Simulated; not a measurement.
# Nb2N2, PBE with spin-orbit coupling: a self-consistent calculation at fixed positions

Program: an electronic-structure code (development build), plane waves with its own PAW datasets. The cell is strained, with displaced atoms. It was generated, and needn't be a real material.

## Input

Lengths are in Å, energies in eV and positions fractional. Keys for the starting density, mixing and convergence are left out.

```yaml
crystal:
  lattice:
    - [-2.152279, 4.502546, 2.114559]
    - [2.27725, -0.017594, 2.274719]
    - [2.248399, 2.293705, 0.011257]
  atoms:
    - { symbol: Nb, position: [0.232287, 0.766723, 0.497775], spin: 1, spin_axis: [0.70001, 0.71412, 0.0035] }
    - { symbol: Nb, position: [0.729551, 0.253791, 0.503679], spin: 1, spin_axis: [0.70001, 0.71412, 0.0035] }
    - { symbol: "N", position: [0.972954, 0.897262, 0.048963] }
    - { symbol: "N", position: [0.500778, 0.549461, 0.980602] }
kpoints:
  mp_grid: { grid: [4, 7, 7], shift: [0.5, 0.0, 0.0] }
magnetization:
  noncollinear: true
  spin_orbit: true
scf:
  occupations: { method: fermi_dirac }
hamiltonian:
  pseudopotentials: { kind: paw_fr }
  xc: pbe
basis:
  ecutwfc: 420
```

## Result

- Free energy: -9877.6826 eV per cell, -2469.4206 eV per atom (its zero depends on the PAW datasets)
- Energy extrapolated to zero smearing: -9877.6466 eV per cell
- Valence electrons: 36
- k-points at the start of the run: 196
- Spin: spinor wavefunctions, with every site's spin moment under 0.01 μB

Electrons near each atom are the smooth valence density's integral over a sphere (radii in Å: Nb 1.40, N 1.02). The spheres may overlap, only waves up to 11 Å⁻¹ are summed, and the values aren't ionic charges.

| Atom | Electrons |
|---|---|
| Nb 1 | 11.54 |
| Nb 2 | 11.77 |
| N 3 | 5.06 |
| N 4 | 5.00 |

Long-wave Fourier components of the smooth valence density, as its integral over the cell times exp(-iG·r), in electrons:

| h k l | d, Å | Re | Im |
|---|---|---|---|
| 1 0 0 | 5.036 | -0.23 | 0.73 |
| 1 0 1 | 2.759 | -0.12 | -0.84 |
| 0 1 0 | 2.742 | 0.02 | 2.83 |
| 0 1 1 | 2.729 | -0.39 | 1.67 |
| 1 -1 0 | 2.642 | -5.83 | -2.66 |
| 1 1 1 | 2.615 | -5.87 | 0.32 |
| 0 0 1 | 2.595 | -5.53 | -0.51 |
| 2 0 0 | 2.518 | -4.94 | -1.66 |
| 2 0 1 | 2.276 | 14.2 | 2.55 |
| 1 -1 -1 | 2.230 | 13.7 | 1.73 |
| 1 1 0 | 2.227 | 13.0 | 1.52 |
| 2 -1 0 | 2.074 | -0.15 | -1.44 |
| 2 1 1 | 2.053 | -0.14 | 1.93 |
| 1 0 -1 | 2.022 | -0.02 | 1.31 |

This state isn't known to be the ground state.
